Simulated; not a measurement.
# Ir4Cm2, r2SCAN: a self-consistent calculation at fixed positions

Program: an electronic-structure code (development build), plane waves with its own PAW datasets. The cell is strained, with displaced atoms. It was generated, and needn't be a real material.

## Input

Lengths are in Å, energies in eV and positions fractional. Keys for the starting density, mixing and convergence are left out.

```yaml
crystal:
  lattice:
    - [-0.033385, 3.786604, 3.835593]
    - [3.800633, 7.9e-05, 3.80213]
    - [3.798442, 3.750949, 0.00227]
  atoms:
    - { symbol: Ir, position: [0.619053, 0.619017, 0.633077], spin: 1.0 }
    - { symbol: Ir, position: [0.104509, 0.628074, 0.636819], spin: 1.0 }
    - { symbol: Ir, position: [0.630941, 0.614813, 0.130307], spin: 1.0 }
    - { symbol: Ir, position: [0.627698, 0.110049, 0.628605], spin: 1.0 }
    - { symbol: Cm, position: [0.027675, 0.018625, 0.972867], spin: 7.0 }
    - { symbol: Cm, position: [0.237364, 0.267884, 0.235264], spin: 7.0 }
kpoints:
  mp_grid: { grid: [4, 4, 4], shift: [0.5, 0.0, 0.5] }
magnetization:
  spin_polarized: true
scf:
  occupations: { method: fermi_dirac }
hamiltonian:
  pseudopotentials: { kind: paw }
  xc: r2scan
basis:
  ecutwfc: 500
```

## Result

- Free energy: -80198.0981 eV per cell, -13366.3497 eV per atom (its zero depends on the PAW datasets)
- Energy extrapolated to zero smearing: -80198.0350 eV per cell
- Valence electrons: 104
- k-points at the start of the run: 32
- Spin: collinear
- Total spin moment of the cell: about 13.9 μB

Electrons near each atom are the smooth valence density's integral over a sphere (radii in Å: Ir 1.40, Cm 1.40). The spheres may overlap, only waves up to 11 Å⁻¹ are summed, and the values aren't ionic charges. The spin moments are the program's own, from other spheres that don't overlap.

| Atom | Electrons | Spin moment, μB |
|---|---|---|
| Ir 1 | 16.16 | -0.09 |
| Ir 2 | 16.19 | -0.09 |
| Ir 3 | 16.17 | -0.10 |
| Ir 4 | 16.17 | -0.09 |
| Cm 5 | 15.47 | 6.79 |
| Cm 6 | 15.46 | 6.82 |

Long-wave Fourier components of the smooth valence density, as its integral over the cell times exp(-iG·r), in electrons:

| h k l | d, Å | Re | Im |
|---|---|---|---|
| 1 0 0 | 4.428 | -3.53 | 4.84 |
| 1 1 1 | 4.377 | -5.91 | -7.72 |
| 0 1 0 | 4.377 | -7.09 | 4.28 |
| 0 0 1 | 4.373 | -3.49 | 8.91 |
| 1 1 0 | 3.817 | -1.52 | -3.07 |
| 0 1 1 | 3.816 | -2.54 | 0.88 |
| 1 0 1 | 3.768 | -0.26 | -2.08 |
| 1 0 -1 | 2.710 | 16.5 | -3.94 |
| 2 1 1 | 2.695 | 16.4 | -3.37 |
| 1 -1 0 | 2.694 | 16.7 | -0.09 |
| 1 2 1 | 2.688 | 16.6 | -3.66 |
| 0 1 -1 | 2.669 | 16.1 | -4.72 |
| 1 1 2 | 2.669 | 16.5 | 2.22 |
| 2 1 0 | 2.312 | 14.5 | 15.4 |

This state isn't known to be the ground state. An open f shell has many self-consistent states, and a run often ends in a higher one.
